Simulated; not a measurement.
# HgCdO6H3, PBE with spin-orbit coupling: a self-consistent calculation at fixed positions

Program: an electronic-structure code (development build), plane waves with its own PAW datasets. The cell is a known structure type with other elements put in, then strained and with its atoms displaced. It was generated, and needn't be a real material.

## Input

Lengths are in Å, energies in eV and positions fractional. Keys for the starting density, mixing and convergence are left out.

```yaml
crystal:
  lattice:
    - [4.497036, 0.005542, 0.010231]
    - [2.194066, 4.464595, -0.001581]
    - [1.242607, 1.83439, 4.758172]
  atoms:
    - { symbol: Hg, position: [0.003001, 0.997478, 0.002159] }
    - { symbol: Cd, position: [0.526512, 0.518179, 0.486344] }
    - { symbol: O, position: [0.778562, 0.426684, 0.736652] }
    - { symbol: O, position: [0.541273, 0.886878, 0.321985] }
    - { symbol: O, position: [0.506319, 0.125071, 0.670667] }
    - { symbol: H, position: [0.69752, 0.127493, 0.694374] }
    - { symbol: O, position: [0.277063, 0.582319, 0.236773] }
    - { symbol: O, position: [0.873195, 0.331794, 0.278338] }
    - { symbol: H, position: [0.935701, 0.276672, 0.443955] }
    - { symbol: O, position: [0.178832, 0.668606, 0.69759] }
    - { symbol: H, position: [0.209405, 0.55109, 0.884468] }
kpoints:
  mp_grid: { grid: [5, 4, 4], shift: [0.5, 0.5, 0.0] }
magnetization:
  noncollinear: true
  spin_orbit: true
scf:
  occupations: { method: cold, width: 0.0126 }
hamiltonian:
  pseudopotentials: { kind: paw_fr }
  xc: pbe
basis:
  ecutwfc: 420
```

## Result

- Free energy: -25538.3946 eV per cell, -2321.6722 eV per atom (its zero depends on the PAW datasets)
- Energy extrapolated to zero smearing: -25538.3945 eV per cell
- Valence electrons: 79
- k-points at the start of the run: 40
- Spin: spinor wavefunctions, with every site's spin moment under 0.01 μB

Electrons near each atom are the smooth valence density's integral over a sphere (radii in Å: Hg 1.40, Cd 1.40, O 0.95, H 0.66). The spheres may overlap, only waves up to 11 Å⁻¹ are summed, and the values aren't ionic charges.

| Atom | Electrons |
|---|---|
| Hg 1 | 18.93 |
| Cd 2 | 22.48 |
| O 3 | 5.84 |
| O 4 | 5.67 |
| O 5 | 5.94 |
| H 6 | 1.36 |
| O 7 | 5.80 |
| O 8 | 6.00 |
| H 9 | 1.43 |
| O 10 | 5.99 |
| H 11 | 1.21 |

Long-wave Fourier components of the smooth valence density, as its integral over the cell times exp(-iG·r), in electrons:

| h k l | d, Å | Re | Im |
|---|---|---|---|
| 0 0 1 | 4.758 | -8.30 | -1.02 |
| 0 1 0 | 4.166 | -7.20 | 1.08 |
| 1 0 0 | 4.024 | -3.91 | 3.14 |
| 0 1 1 | 3.903 | 29.7 | 0.30 |
| 1 1 0 | 3.699 | 29.9 | -3.70 |
| 1 1 1 | 3.673 | -4.10 | 3.72 |
| 1 0 1 | 3.179 | 27.9 | -2.96 |
| 1 0 -1 | 2.976 | 28.2 | -4.65 |
| 0 1 -1 | 2.692 | 19.3 | -1.14 |
| 1 1 -1 | 2.497 | 6.50 | 3.58 |
| 0 1 2 | 2.484 | 4.38 | 0.40 |
| 1 1 2 | 2.473 | 25.7 | -3.01 |
| 1 2 1 | 2.465 | 13.5 | -1.61 |
| 1 -1 0 | 2.457 | 4.62 | 2.16 |

A later search on this cell and these settings reached a state 6.4 meV per atom lower, so the state above isn't the ground state.
